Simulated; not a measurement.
# F6CdPd, PBE: a self-consistent calculation at fixed positions

Program: an electronic-structure code (development build), plane waves with its own PAW datasets. The cell is strained, with displaced atoms. It was generated, and needn't be a real material.

## Input

Lengths are in Å, energies in eV and positions fractional. Keys for the starting density, mixing and convergence are left out.

```yaml
crystal:
  lattice:
    - [4.894342, 0.00222, -0.038138]
    - [-2.445248, 4.251379, -0.008504]
    - [-2.482541, 1.386324, 4.658778]
  atoms:
    - { symbol: F, position: [0.290079, 0.084082, 0.731206] }
    - { symbol: F, position: [0.924815, 0.385614, 0.764491] }
    - { symbol: F, position: [0.537767, 0.706691, 0.748278] }
    - { symbol: F, position: [0.800536, 0.942626, 0.251212] }
    - { symbol: F, position: [0.090023, 0.618285, 0.269897] }
    - { symbol: F, position: [0.412861, 0.245299, 0.251537] }
    - { symbol: Cd, position: [0.51093, 0.509606, 0.490831] }
    - { symbol: Pd, position: [0.950104, 0.952647, 0.989911] }
kpoints:
  mp_grid: { grid: [5, 5, 4], shift: [0.5, 0.5, 0.0] }
magnetization:
  spin_polarized: false
scf:
  occupations: { method: fermi_dirac }
  lower_state_search: "off"
hamiltonian:
  pseudopotentials: { kind: paw }
  xc: pbe
basis:
  ecutwfc: 420
```

## Result

- Free energy: -20070.7274 eV per cell, -2508.8409 eV per atom (its zero depends on the PAW datasets)
- Energy extrapolated to zero smearing: -20070.7182 eV per cell
- Valence electrons: 80
- k-points at the start of the run: 51
- Spin: not polarised

Electrons near each atom are the smooth valence density's integral over a sphere (radii in Å: F 0.96, Cd 1.40, Pd 1.40). The spheres may overlap, only waves up to 11 Å⁻¹ are summed, and the values aren't ionic charges.

| Atom | Electrons |
|---|---|
| F 1 | 6.67 |
| F 2 | 6.70 |
| F 3 | 6.72 |
| F 4 | 6.72 |
| F 5 | 6.76 |
| F 6 | 6.67 |
| Cd 7 | 19.38 |
| Pd 8 | 17.72 |

Long-wave Fourier components of the smooth valence density, as its integral over the cell times exp(-iG·r), in electrons:

| h k l | d, Å | Re | Im |
|---|---|---|---|
| 0 0 1 | 4.648 | -3.17 | -0.02 |
| 0 1 0 | 4.082 | -2.21 | 3.80 |
| 1 -1 -1 | 4.065 | 0.47 | 3.50 |
| 1 0 0 | 4.037 | -2.90 | 2.81 |
| 1 0 -1 | 3.657 | 26.4 | 6.32 |
| 1 -1 0 | 3.612 | 27.2 | -0.66 |
| 0 1 1 | 3.610 | 27.6 | 1.64 |
| 0 1 -1 | 2.713 | 21.0 | 2.47 |
| 1 -1 -2 | 2.702 | 24.0 | 0.15 |
| 1 0 1 | 2.668 | 22.9 | 1.60 |
| 1 1 0 | 2.454 | 10.2 | 4.69 |
| 1 -2 -1 | 2.452 | 0.90 | -2.05 |
| 2 -1 -1 | 2.447 | 8.64 | 2.14 |
| 1 0 -2 | 2.352 | -0.93 | 3.34 |

This state isn't known to be the ground state.
